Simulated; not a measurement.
# Se4Hg4Ag6In2, PBE: a self-consistent calculation at fixed positions

Program: an electronic-structure code (development build), plane waves with its own PAW datasets. The cell is a stack of two films. It was generated, and needn't be a real material.

## Input

Lengths are in Å, energies in eV and positions fractional. Keys for the starting density, mixing and convergence are left out.

```yaml
crystal:
  lattice:
    - [5.771966, 0.030257, 0.067134]
    - [-0.024386, -4.524773, 0.144121]
    - [0.176691, -0.470631, 14.928901]
  atoms:
    - { symbol: Se, position: [0.396392, 0.927957, 0.072344] }
    - { symbol: Se, position: [0.890888, 0.439246, 0.223182] }
    - { symbol: Se, position: [0.390676, 0.937052, 0.37004] }
    - { symbol: Se, position: [0.898151, 0.432284, 0.516461] }
    - { symbol: Hg, position: [0.13418, 0.451021, 0.073932] }
    - { symbol: Hg, position: [0.628829, 0.934292, 0.224299] }
    - { symbol: Hg, position: [0.134506, 0.440388, 0.371575] }
    - { symbol: Hg, position: [0.634707, 0.94688, 0.517818] }
    - { symbol: Ag, position: [0.764941, 0.022149, 0.852393] }
    - { symbol: Ag, position: [0.754713, 0.011814, 0.652969] }
    - { symbol: Ag, position: [0.430467, 0.515203, 0.655661] }
    - { symbol: Ag, position: [0.431989, 0.523421, 0.848663] }
    - { symbol: Ag, position: [0.9244, 0.526366, 0.950395] }
    - { symbol: Ag, position: [0.257712, 0.020798, 0.755261] }
    - { symbol: In, position: [0.259728, 0.007651, 0.944975] }
    - { symbol: In, position: [0.929425, 0.508026, 0.751369] }
kpoints:
  mp_grid: { grid: [3, 4, 2], shift: [0.5, 0.0, 0.0] }
magnetization:
  spin_polarized: false
scf:
  occupations: { method: fermi_dirac }
  lower_state_search: "off"
hamiltonian:
  pseudopotentials: { kind: paw }
  xc: pbe
basis:
  ecutwfc: 420
```

## Result

- Free energy: -133863.1238 eV per cell, -8366.4452 eV per atom (its zero depends on the PAW datasets)
- Energy extrapolated to zero smearing: -133863.0495 eV per cell
- Valence electrons: 284
- k-points at the start of the run: 14
- Spin: not polarised

Electrons near each atom are the smooth valence density's integral over a sphere (radii in Å: Se 1.40, Hg 1.40, Ag 1.40, In 1.40). The spheres may overlap, only waves up to 11 Å⁻¹ are summed, and the values aren't ionic charges.

| Atom | Electrons |
|---|---|
| Se 1 | 15.48 |
| Se 2 | 15.00 |
| Se 3 | 15.04 |
| Se 4 | 15.00 |
| Hg 5 | 18.92 |
| Hg 6 | 18.60 |
| Hg 7 | 18.64 |
| Hg 8 | 18.92 |
| Ag 9 | 18.06 |
| Ag 10 | 18.44 |
| Ag 11 | 17.97 |
| Ag 12 | 18.06 |
| Ag 13 | 18.36 |
| Ag 14 | 18.04 |
| In 15 | 11.91 |
| In 16 | 11.44 |

Long-wave Fourier components of the smooth valence density, as its integral over the cell times exp(-iG·r), in electrons:

| h k l | d, Å | Re | Im |
|---|---|---|---|
| 0 0 1 | 14.903 | 9.29 | 29.9 |
| 0 0 2 | 7.452 | -9.90 | 8.67 |
| 1 0 0 | 5.771 | -5.41 | 3.65 |
| 1 0 1 | 5.425 | 4.86 | -34.2 |
| 1 0 -1 | 5.338 | 21.9 | -14.9 |
| 0 0 3 | 4.968 | -0.50 | 0.09 |
| 1 0 2 | 4.616 | 31.2 | 2.82 |
| 0 1 0 | 4.518 | -0.48 | 2.48 |
| 1 0 -2 | 4.510 | -4.95 | -15.0 |
| 0 1 1 | 4.402 | -6.69 | 9.09 |
| 0 1 -1 | 4.249 | -10.1 | -1.73 |
| 0 1 2 | 3.977 | -9.40 | -1.17 |
| 1 0 3 | 3.810 | -61.0 | -47.4 |
| 0 1 -2 | 3.759 | -11.1 | 4.78 |

This state isn't known to be the ground state.
